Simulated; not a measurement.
# Be4, r2SCAN: a self-consistent calculation at fixed positions

Program: an electronic-structure code (development build), plane waves with its own PAW datasets. The cell is a known structure type with other elements put in, at an estimated volume, with no exact symmetry. It was generated, and needn't be a real material.

## Input

Lengths are in Å, energies in eV and positions fractional. Keys for the starting density, mixing and convergence are left out.

```yaml
crystal:
  lattice:
    - [3.35808267, 1.94396248, -0.00338655]
    - [-1.12126472, 1.94725915, 0.02514299]
    - [1.09605582, 1.97820152, 3.55986173]
  atoms:
    - { symbol: Be, position: [0.070867, 0.37591, 0.242258] }
    - { symbol: Be, position: [0.536203, 0.925742, 0.238938] }
    - { symbol: Be, position: [0.477444, 0.094512, 0.723004] }
    - { symbol: Be, position: [0.967086, 0.622727, 0.713993] }
kpoints:
  mp_grid: { grid: [5, 8, 5], shift: [0.5, 0.5, 0.0] }
magnetization:
  spin_polarized: false
scf:
  occupations: { method: cold, width: 0.0147 }
  lower_state_search: "off"
hamiltonian:
  pseudopotentials: { kind: paw }
  xc: r2scan
basis:
  ecutwfc: 500
```

## Result

- Free energy: -373.0832 eV per cell, -93.2708 eV per atom (its zero depends on the PAW datasets)
- Energy extrapolated to zero smearing: -373.0832 eV per cell
- Valence electrons: 8
- k-points at the start of the run: 100
- Spin: not polarised

Electrons near each atom are the smooth valence density's integral over a sphere (radii in Å: Be 1.31). The spheres may overlap, only waves up to 11 Å⁻¹ are summed, and the values aren't ionic charges.

| Atom | Electrons |
|---|---|
| Be 1 | 2.50 |
| Be 2 | 2.47 |
| Be 3 | 2.45 |
| Be 4 | 2.48 |

Long-wave Fourier components of the smooth valence density, as its integral over the cell times exp(-iG·r), in electrons:

| h k l | d, Å | Re | Im |
|---|---|---|---|
| 0 0 1 | 3.548 | -0.28 | -0.04 |
| 1 0 0 | 3.407 | -0.07 | -0.13 |
| 1 0 1 | 3.402 | -0.32 | 0.02 |
| 0 1 1 | 2.156 | -0.05 | -0.03 |
| 0 1 0 | 2.128 | 0.06 | -0.01 |
| 1 0 -1 | 2.021 | 0.03 | -0.01 |
| 1 0 2 | 2.018 | 0.03 | 0.02 |
| 1 1 1 | 1.946 | -0.10 | 0.00 |
| 1 -1 0 | 1.942 | -0.12 | 0.00 |
| 2 0 1 | 1.940 | -0.12 | 0.01 |
| 0 0 2 | 1.774 | 0.16 | 0.04 |
| 1 1 2 | 1.720 | -0.21 | -0.03 |
| 1 -1 -1 | 1.718 | 0.21 | -0.04 |
| 2 0 0 | 1.704 | -0.21 | 0.03 |

This state isn't known to be the ground state.
